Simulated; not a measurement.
# Th2Se6Mn2, PBE: a self-consistent calculation at fixed positions

Program: an electronic-structure code (development build), plane waves with its own PAW datasets. The cell is strained, with displaced atoms. It was generated, and needn't be a real material.

## Input

Lengths are in Å, energies in eV and positions fractional. Keys for the starting density, mixing and convergence are left out.

```yaml
crystal:
  lattice:
    - [4.080764, -0.000499, 0.00015]
    - [2.041175, -6.477224, -0.000564]
    - [-0.000345, -0.000927, -9.404794]
  atoms:
    - { symbol: Th, position: [0.765741, 0.493591, 0.754899] }
    - { symbol: Th, position: [0.237968, 0.49909, 0.246656] }
    - { symbol: Se, position: [0.077773, 0.822991, 0.750694] }
    - { symbol: Se, position: [0.903195, 0.18494, 0.251066] }
    - { symbol: Mn, position: [0.014498, 0.004582, 0.004422] }
    - { symbol: Mn, position: [0.03485, 0.997707, 0.495861] }
    - { symbol: Se, position: [0.35906, 0.302588, 0.948489] }
    - { symbol: Se, position: [0.659613, 0.700798, 0.445621] }
    - { symbol: Se, position: [0.636894, 0.685325, 0.069514] }
    - { symbol: Se, position: [0.333559, 0.293313, 0.570775] }
kpoints:
  mp_grid: { grid: [5, 3, 2], shift: [0.0, 0.0, 0.0] }
magnetization:
  spin_polarized: false
scf:
  occupations: { method: fermi_dirac }
  lower_state_search: "off"
hamiltonian:
  pseudopotentials: { kind: paw }
  xc: pbe
basis:
  ecutwfc: 420
```

## Result

- Free energy: -67086.4347 eV per cell, -6708.6435 eV per atom (its zero depends on the PAW datasets)
- Energy extrapolated to zero smearing: -67086.1661 eV per cell
- Valence electrons: 150
- k-points at the start of the run: 16
- Spin: not polarised

Electrons near each atom are the smooth valence density's integral over a sphere (radii in Å: Th 1.40, Se 1.40, Mn 1.40). The spheres may overlap, only waves up to 11 Å⁻¹ are summed, and the values aren't ionic charges.

| Atom | Electrons |
|---|---|
| Th 1 | 8.49 |
| Th 2 | 8.51 |
| Se 3 | 15.06 |
| Se 4 | 15.14 |
| Mn 5 | 13.94 |
| Mn 6 | 13.97 |
| Se 7 | 15.05 |
| Se 8 | 15.00 |
| Se 9 | 15.07 |
| Se 10 | 15.03 |

Long-wave Fourier components of the smooth valence density, as its integral over the cell times exp(-iG·r), in electrons:

| h k l | d, Å | Re | Im |
|---|---|---|---|
| 0 0 1 | 9.405 | 0.64 | -0.92 |
| 0 1 0 | 6.477 | 2.66 | -1.46 |
| 0 1 1 | 5.335 | -7.59 | -1.08 |
| 0 1 -1 | 5.334 | 2.91 | -2.40 |
| 0 0 2 | 4.702 | 22.2 | -3.79 |
| 1 1 0 | 3.893 | 14.3 | -4.41 |
| 1 0 0 | 3.892 | 16.4 | -2.89 |
| 0 1 2 | 3.806 | 11.8 | 1.49 |
| 0 1 -2 | 3.805 | 13.6 | -1.62 |
| 1 1 -1 | 3.597 | 22.2 | 3.64 |
| 1 1 1 | 3.597 | -13.8 | 0.02 |
| 1 0 -1 | 3.596 | -19.6 | -0.06 |
| 1 0 1 | 3.596 | 14.4 | 1.45 |
| 0 2 0 | 3.239 | -20.2 | -1.17 |

This state isn't known to be the ground state.
